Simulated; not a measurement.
# Hf4Zn8, PBE: a self-consistent calculation at fixed positions

Program: an electronic-structure code (development build), plane waves with its own PAW datasets. The cell is strained, with displaced atoms. It was generated, and needn't be a real material.

## Input

Lengths are in Å, energies in eV and positions fractional. Keys for the starting density, mixing and convergence are left out.

```yaml
crystal:
  lattice:
    - [-3.556784, 7.390281, 3.590426]
    - [3.595628, -0.0437, 3.716671]
    - [3.508351, 3.649136, 0.043576]
  atoms:
    - { symbol: Hf, position: [0.00944, 0.956727, 0.005294] }
    - { symbol: Hf, position: [0.502233, 0.480454, 0.023368] }
    - { symbol: Hf, position: [0.132614, 0.384954, 0.243536] }
    - { symbol: Hf, position: [0.628318, 0.860497, 0.256259] }
    - { symbol: Zn, position: [0.317795, 0.944484, 0.610066] }
    - { symbol: Zn, position: [0.806213, 0.443793, 0.630249] }
    - { symbol: Zn, position: [0.073812, 0.69264, 0.642674] }
    - { symbol: Zn, position: [0.559169, 0.185669, 0.637639] }
    - { symbol: Zn, position: [0.32487, 0.939606, 0.109251] }
    - { symbol: Zn, position: [0.803453, 0.444383, 0.120251] }
    - { symbol: Zn, position: [0.317333, 0.436943, 0.633059] }
    - { symbol: Zn, position: [0.810483, 0.933415, 0.617152] }
kpoints:
  mp_grid: { grid: [2, 4, 4], shift: [0.5, 0.0, 0.5] }
magnetization:
  spin_polarized: false
scf:
  occupations: { method: fermi_dirac, width: 0.1303 }
  lower_state_search: "off"
hamiltonian:
  pseudopotentials: { kind: paw }
  xc: pbe
basis:
  ecutwfc: 420
```

## Result

- Free energy: -89439.8429 eV per cell, -7453.3202 eV per atom (its zero depends on the PAW datasets)
- Energy extrapolated to zero smearing: -89439.5447 eV per cell
- Valence electrons: 200
- k-points at the start of the run: 16
- Spin: not polarised

Electrons near each atom are the smooth valence density's integral over a sphere (radii in Å: Hf 1.40, Zn 1.40). The spheres may overlap, only waves up to 11 Å⁻¹ are summed, and the values aren't ionic charges.

| Atom | Electrons |
|---|---|
| Hf 1 | 23.96 |
| Hf 2 | 23.99 |
| Hf 3 | 23.96 |
| Hf 4 | 23.95 |
| Zn 5 | 11.70 |
| Zn 6 | 11.60 |
| Zn 7 | 11.63 |
| Zn 8 | 11.70 |
| Zn 9 | 11.67 |
| Zn 10 | 11.64 |
| Zn 11 | 11.65 |
| Zn 12 | 11.57 |

Long-wave Fourier components of the smooth valence density, as its integral over the cell times exp(-iG·r), in electrons:

| h k l | d, Å | Re | Im |
|---|---|---|---|
| 1 0 0 | 8.332 | -3.58 | -1.40 |
| 0 1 0 | 4.456 | -2.75 | 6.01 |
| 1 0 1 | 4.393 | 2.17 | 0.71 |
| 0 1 1 | 4.309 | -0.77 | 5.61 |
| 1 -1 0 | 4.265 | 15.5 | 3.01 |
| 1 1 1 | 4.197 | 13.1 | 18.0 |
| 2 0 0 | 4.166 | 10.5 | -16.9 |
| 0 0 1 | 4.128 | 15.2 | -15.5 |
| 2 0 1 | 3.683 | 1.82 | -4.08 |
| 1 1 0 | 3.662 | -1.28 | 7.07 |
| 1 -1 -1 | 3.541 | -3.83 | -3.56 |
| 2 -1 0 | 3.363 | 0.21 | -0.32 |
| 2 1 1 | 3.361 | 3.87 | 4.95 |
| 1 0 -1 | 3.255 | 0.71 | -4.01 |

This state isn't known to be the ground state.
